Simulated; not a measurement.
# Yb2Cl2O4H4, PBE: a self-consistent calculation at fixed positions

Program: an electronic-structure code (development build), plane waves with its own PAW datasets. The cell is strained, with displaced atoms. It was generated, and needn't be a real material.

## Input

Lengths are in Å, energies in eV and positions fractional. Keys for the starting density, mixing and convergence are left out.

```yaml
crystal:
  lattice:
    - [6.129856, -0.048215, -0.017871]
    - [-0.027539, 3.470415, -0.027122]
    - [-1.742352, -0.03495, 6.348601]
  atoms:
    - { symbol: Yb, position: [0.281426, 0.255415, 0.108626] }
    - { symbol: Yb, position: [0.718975, 0.744322, 0.893053] }
    - { symbol: Cl, position: [0.227078, 0.754114, 0.422426] }
    - { symbol: Cl, position: [0.771662, 0.255179, 0.573536] }
    - { symbol: O, position: [0.102695, 0.740569, 0.909446] }
    - { symbol: O, position: [0.891703, 0.247768, 0.094326] }
    - { symbol: H, position: [0.129539, 0.75919, 0.770672] }
    - { symbol: H, position: [0.865546, 0.250353, 0.229674] }
    - { symbol: O, position: [0.548418, 0.742057, 0.157516] }
    - { symbol: O, position: [0.464295, 0.247497, 0.843268] }
    - { symbol: H, position: [0.646847, 0.761583, 0.30024] }
    - { symbol: H, position: [0.360043, 0.239224, 0.705576] }
kpoints:
  mp_grid: { grid: [3, 5, 3], shift: [0.5, 0.5, 0.0] }
magnetization:
  spin_polarized: false
scf:
  occupations: { method: fermi_dirac }
  lower_state_search: "off"
hamiltonian:
  pseudopotentials: { kind: paw }
  xc: pbe
basis:
  ecutwfc: 420
```

## Result

- Free energy: -32093.6100 eV per cell, -2674.4675 eV per atom (its zero depends on the PAW datasets)
- Energy extrapolated to zero smearing: -32093.3163 eV per cell
- Valence electrons: 90
- k-points at the start of the run: 23
- Spin: not polarised

Electrons near each atom are the smooth valence density's integral over a sphere (radii in Å: Yb 1.40, Cl 1.28, O 0.95, H 0.66). The spheres may overlap, only waves up to 11 Å⁻¹ are summed, and the values aren't ionic charges.

| Atom | Electrons |
|---|---|
| Yb 1 | 22.06 |
| Yb 2 | 22.11 |
| Cl 3 | 6.25 |
| Cl 4 | 6.24 |
| O 5 | 5.90 |
| O 6 | 5.92 |
| H 7 | 1.04 |
| H 8 | 1.11 |
| O 9 | 5.89 |
| O 10 | 5.91 |
| H 11 | 1.04 |
| H 12 | 1.07 |

Long-wave Fourier components of the smooth valence density, as its integral over the cell times exp(-iG·r), in electrons:

| h k l | d, Å | Re | Im |
|---|---|---|---|
| 0 0 1 | 6.343 | 38.2 | -0.44 |
| 1 0 0 | 5.906 | -8.49 | 0.66 |
| 1 0 -1 | 5.048 | 16.0 | 0.45 |
| 1 0 1 | 3.840 | -24.6 | 0.26 |
| 0 1 0 | 3.470 | -1.54 | -0.03 |
| 0 0 2 | 3.171 | 9.86 | -0.01 |
| 1 0 -2 | 3.170 | 24.3 | 0.26 |
| 0 1 -1 | 3.064 | 13.6 | 0.18 |
| 0 1 1 | 3.024 | -15.8 | 0.14 |
| 1 -1 0 | 3.017 | 22.0 | -0.42 |
| 2 0 -1 | 3.002 | -19.3 | -0.95 |
| 1 1 0 | 2.967 | -21.6 | 0.15 |
| 2 0 0 | 2.953 | -26.9 | -0.50 |
| 1 -1 -1 | 2.865 | 18.1 | 0.64 |

This state isn't known to be the ground state.
